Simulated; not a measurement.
# KSbO6Ir2, r2SCAN: a self-consistent calculation at fixed positions

Program: an electronic-structure code (development build), plane waves with its own PAW datasets. The cell is a known structure type with other elements put in, at an estimated volume. It was generated, and needn't be a real material.

## Input

Lengths are in Å, energies in eV and positions fractional. Keys for the starting density, mixing and convergence are left out.

```yaml
crystal:
  lattice:
    - [0.0, 3.91677904, 3.91677904]
    - [3.91677904, 0.0, 3.91677904]
    - [3.91677904, 3.91677904, 0.0]
  atoms:
    - { symbol: K, position: [0.5, 0.5, 0.5] }
    - { symbol: Sb, position: [0.0, 0.0, 0.0] }
    - { symbol: O, position: [0.765, 0.235, 0.235] }
    - { symbol: O, position: [0.235, 0.765, 0.235] }
    - { symbol: O, position: [0.235, 0.765, 0.765] }
    - { symbol: O, position: [0.765, 0.235, 0.765] }
    - { symbol: O, position: [0.235, 0.235, 0.765] }
    - { symbol: O, position: [0.765, 0.765, 0.235] }
    - { symbol: Ir, position: [0.25, 0.25, 0.25] }
    - { symbol: Ir, position: [0.75, 0.75, 0.75] }
kpoints:
  mp_grid: { grid: [4, 4, 4], shift: [0.0, 0.0, 0.0] }
magnetization:
  spin_polarized: false
scf:
  occupations: { method: gaussian, width: 0.0369 }
  lower_state_search: "off"
hamiltonian:
  pseudopotentials: { kind: paw }
  xc: r2scan
basis:
  ecutwfc: 500
```

## Result

- Free energy: -35325.2162 eV per cell, -3532.5216 eV per atom (its zero depends on the PAW datasets)
- Energy extrapolated to zero smearing: -35325.2087 eV per cell
- Valence electrons: 94
- k-points at the start of the run: 8
- Spin: not polarised

Electrons near each atom are the smooth valence density's integral over a sphere (radii in Å: K 1.40, Sb 1.40, O 0.95, Ir 1.40). The spheres may overlap, only waves up to 11 Å⁻¹ are summed, and the values aren't ionic charges.

| Atom | Electrons |
|---|---|
| K 1 | 8.98 |
| Sb 2 | 15.56 |
| O 3 | 5.70 |
| O 4 | 5.70 |
| O 5 | 5.70 |
| O 6 | 5.70 |
| O 7 | 5.70 |
| O 8 | 5.70 |
| Ir 9 | 15.09 |
| Ir 10 | 15.09 |

Long-wave Fourier components of the smooth valence density, as its integral over the cell times exp(-iG·r), in electrons:

| h k l | d, Å | Re | Im |
|---|---|---|---|
| 0 1 0 | 4.523 | 7.37 | 0.00 |
| 1 0 0 | 4.523 | 7.37 | 0.00 |
| 1 1 1 | 4.523 | 7.37 | 0.00 |
| 0 0 1 | 4.523 | 7.37 | 0.00 |
| 1 1 0 | 3.917 | 3.09 | 0.00 |
| 0 1 1 | 3.917 | 3.09 | 0.00 |
| 1 0 1 | 3.917 | 3.09 | 0.00 |
| 1 -1 0 | 2.770 | 23.0 | 0.00 |
| 0 1 -1 | 2.770 | 23.0 | 0.00 |
| 1 0 -1 | 2.770 | 23.0 | 0.00 |
| 1 2 1 | 2.770 | 23.0 | 0.00 |
| 2 1 1 | 2.770 | 23.0 | 0.00 |
| 1 1 2 | 2.770 | 23.0 | 0.00 |
| 0 2 1 | 2.362 | 2.56 | 0.00 |

This state isn't known to be the ground state.
